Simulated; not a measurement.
# LaB2Fe2, PBE: a self-consistent calculation at fixed positions

Program: an electronic-structure code (development build), plane waves with its own PAW datasets. The cell is a known structure type with other elements put in, then strained and with its atoms displaced. It was generated, and needn't be a real material.

## Input

Lengths are in Å, energies in eV and positions fractional. Keys for the starting density, mixing and convergence are left out.

```yaml
crystal:
  lattice:
    - [0.047919, 3.663307, 0.00658]
    - [3.57123, 0.047919, -0.031833]
    - [1.849504, 1.84736, -4.566373]
  atoms:
    - { symbol: La, position: [0.993379, 0.96584, 0.965513] }
    - { symbol: B, position: [0.480515, 0.250719, 0.239501] }
    - { symbol: B, position: [0.559871, 0.678735, 0.756402] }
    - { symbol: Fe, position: [0.719791, 0.236326, 0.531464] }
    - { symbol: Fe, position: [0.198718, 0.696776, 0.506386] }
kpoints:
  mp_grid: { grid: [5, 5, 4], shift: [0.5, 0.0, 0.5] }
magnetization:
  spin_polarized: false
scf:
  occupations: { method: fermi_dirac }
  lower_state_search: "off"
hamiltonian:
  pseudopotentials: { kind: paw }
  xc: pbe
basis:
  ecutwfc: 420
```

## Result

- Free energy: -15521.0824 eV per cell, -3104.2165 eV per atom (its zero depends on the PAW datasets)
- Energy extrapolated to zero smearing: -15520.9956 eV per cell
- Valence electrons: 49
- k-points at the start of the run: 50
- Spin: not polarised

Electrons near each atom are the smooth valence density's integral over a sphere (radii in Å: La 1.40, B 1.15, Fe 1.40). The spheres may overlap, only waves up to 11 Å⁻¹ are summed, and the values aren't ionic charges.

| Atom | Electrons |
|---|---|
| La 1 | 8.71 |
| B 2 | 2.86 |
| B 3 | 3.09 |
| Fe 4 | 16.50 |
| Fe 5 | 16.30 |

Long-wave Fourier components of the smooth valence density, as its integral over the cell times exp(-iG·r), in electrons:

| h k l | d, Å | Re | Im |
|---|---|---|---|
| 0 0 1 | 4.553 | -20.1 | 4.77 |
| 1 0 0 | 3.402 | 3.30 | 1.04 |
| 1 0 1 | 3.393 | 0.34 | 0.90 |
| 0 1 1 | 3.344 | 6.13 | 1.74 |
| 0 1 0 | 3.304 | 1.12 | 0.26 |
| 1 1 1 | 2.591 | -14.2 | -5.30 |
| 1 -1 0 | 2.523 | -16.8 | -1.71 |
| 1 0 -1 | 2.342 | 2.85 | -0.33 |
| 0 1 2 | 2.333 | -3.33 | 1.56 |
| 1 0 2 | 2.333 | 7.88 | 0.94 |
| 0 1 -1 | 2.292 | 4.49 | 0.59 |
| 0 0 2 | 2.277 | 18.4 | -3.56 |
| 1 1 2 | 2.262 | 19.0 | 5.38 |
| 1 1 0 | 2.242 | 18.3 | 8.73 |

This state isn't known to be the ground state.
